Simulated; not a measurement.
# Bi6O12Cl6Sr6, r2SCAN: a self-consistent calculation at fixed positions

Program: an electronic-structure code (development build), plane waves with its own PAW datasets. The cell is a slab in vacuum. It was generated, and needn't be a real material.

## Input

Lengths are in Å, energies in eV and positions fractional. Keys for the starting density, mixing and convergence are left out.

```yaml
crystal:
  lattice:
    - [5.496475, 0.0, 0.0]
    - [-0.318387, -6.928365, 0.0]
    - [0.0, 0.0, 31.46663785]
  atoms:
    - { symbol: Bi, position: [0.761667, 0.049831, 0.35144466] }
    - { symbol: Bi, position: [0.715189, 0.41125, 0.51450766] }
    - { symbol: Bi, position: [0.695396, 0.76692, 0.67707734] }
    - { symbol: Bi, position: [0.235299, 0.318541, 0.3209184] }
    - { symbol: Bi, position: [0.22435, 0.666372, 0.48686915] }
    - { symbol: Bi, position: [0.200769, 0.028641, 0.65412891] }
    - { symbol: O, position: [0.977288, 0.262041, 0.37495347] }
    - { symbol: O, position: [0.966234, 0.631179, 0.54104414] }
    - { symbol: O, position: [0.91739, 0.988328, 0.70688094] }
    - { symbol: O, position: [0.498867, 0.083375, 0.29702879] }
    - { symbol: O, position: [0.472448, 0.44656, 0.46069544] }
    - { symbol: O, position: [0.463024, 0.805054, 0.62400653] }
    - { symbol: O, position: [0.002755, 0.098983, 0.29593254] }
    - { symbol: O, position: [0.97294, 0.444528, 0.45865223] }
    - { symbol: O, position: [0.949729, 0.815757, 0.62415294] }
    - { symbol: O, position: [0.489524, 0.271584, 0.3768409] }
    - { symbol: O, position: [0.4635, 0.633115, 0.54173723] }
    - { symbol: O, position: [0.434378, 0.983646, 0.70655855] }
    - { symbol: Cl, position: [0.743425, 0.608188, 0.29460982] }
    - { symbol: Cl, position: [0.724963, 0.957214, 0.4596677] }
    - { symbol: Cl, position: [0.701808, 0.320258, 0.62409813] }
    - { symbol: Cl, position: [0.230243, 0.761474, 0.37729094] }
    - { symbol: Cl, position: [0.221746, 0.127197, 0.54514354] }
    - { symbol: Cl, position: [0.200077, 0.481032, 0.7086811] }
    - { symbol: Sr, position: [0.723956, 0.525459, 0.39960037] }
    - { symbol: Sr, position: [0.711782, 0.898732, 0.56411589] }
    - { symbol: Sr, position: [0.673986, 0.234809, 0.72987263] }
    - { symbol: Sr, position: [0.245392, 0.829438, 0.27012737] }
    - { symbol: Sr, position: [0.23549, 0.177057, 0.43584228] }
    - { symbol: Sr, position: [0.207836, 0.543241, 0.60401654] }
kpoints:
  mp_grid: { grid: [4, 3, 1], shift: [0.0, 0.5, 0.0] }
magnetization:
  spin_polarized: false
scf:
  occupations: { method: fermi_dirac }
  lower_state_search: "off"
hamiltonian:
  pseudopotentials: { kind: paw }
  xc: r2scan
efield:
  axis: 3
  dipole_correction: true
basis:
  ecutwfc: 500
```

## Result

- Free energy: -109150.8374 eV per cell, -3638.3612 eV per atom (its zero depends on the PAW datasets)
- Energy extrapolated to zero smearing: -109150.8374 eV per cell
- Valence electrons: 264
- k-points at the start of the run: 7
- Spin: not polarised

Electrons near each atom are the smooth valence density's integral over a sphere (radii in Å: Bi 1.40, O 0.95, Cl 1.28, Sr 1.40). The spheres may overlap, only waves up to 11 Å⁻¹ are summed, and the values aren't ionic charges.

| Atom | Electrons |
|---|---|
| Bi 1 | 12.90 |
| Bi 2 | 12.78 |
| Bi 3 | 12.86 |
| Bi 4 | 12.77 |
| Bi 5 | 12.78 |
| Bi 6 | 12.77 |
| O 7 | 5.80 |
| O 8 | 5.71 |
| O 9 | 5.69 |
| O 10 | 5.63 |
| O 11 | 5.73 |
| O 12 | 5.73 |
| O 13 | 5.70 |
| O 14 | 5.70 |
| O 15 | 5.73 |
| O 16 | 5.71 |
| O 17 | 5.72 |
| O 18 | 5.70 |
| Cl 19 | 6.20 |
| Cl 20 | 6.22 |
| Cl 21 | 6.22 |
| Cl 22 | 6.21 |
| Cl 23 | 6.21 |
| Cl 24 | 6.20 |
| Sr 25 | 8.17 |
| Sr 26 | 8.13 |
| Sr 27 | 8.08 |
| Sr 28 | 8.00 |
| Sr 29 | 8.10 |
| Sr 30 | 8.09 |

Long-wave Fourier components of the smooth valence density, as its integral over the cell times exp(-iG·r), in electrons:

| h k l | d, Å | Re | Im |
|---|---|---|---|
| 0 0 1 | 31.467 | -171 | 0.95 |
| 0 0 2 | 15.733 | 2.52 | -0.08 |
| 0 0 3 | 10.489 | 61.0 | -1.13 |
| 0 0 4 | 7.867 | -4.11 | 0.49 |
| 0 1 0 | 6.928 | 5.23 | -1.19 |
| 0 1 1 | 6.766 | -11.9 | 4.11 |
| 0 1 -1 | 6.766 | 35.6 | -9.64 |
| 0 1 2 | 6.341 | -2.18 | 0.34 |
| 0 1 -2 | 6.341 | -78.2 | 18.5 |
| 0 0 5 | 6.293 | -48.2 | 1.03 |
| 0 1 3 | 5.781 | 16.6 | -6.10 |
| 0 1 -3 | 5.781 | 68.8 | -14.6 |
| 1 0 0 | 5.491 | -2.44 | 0.26 |
| 1 0 1 | 5.409 | -7.98 | -5.80 |

This state isn't known to be the ground state.
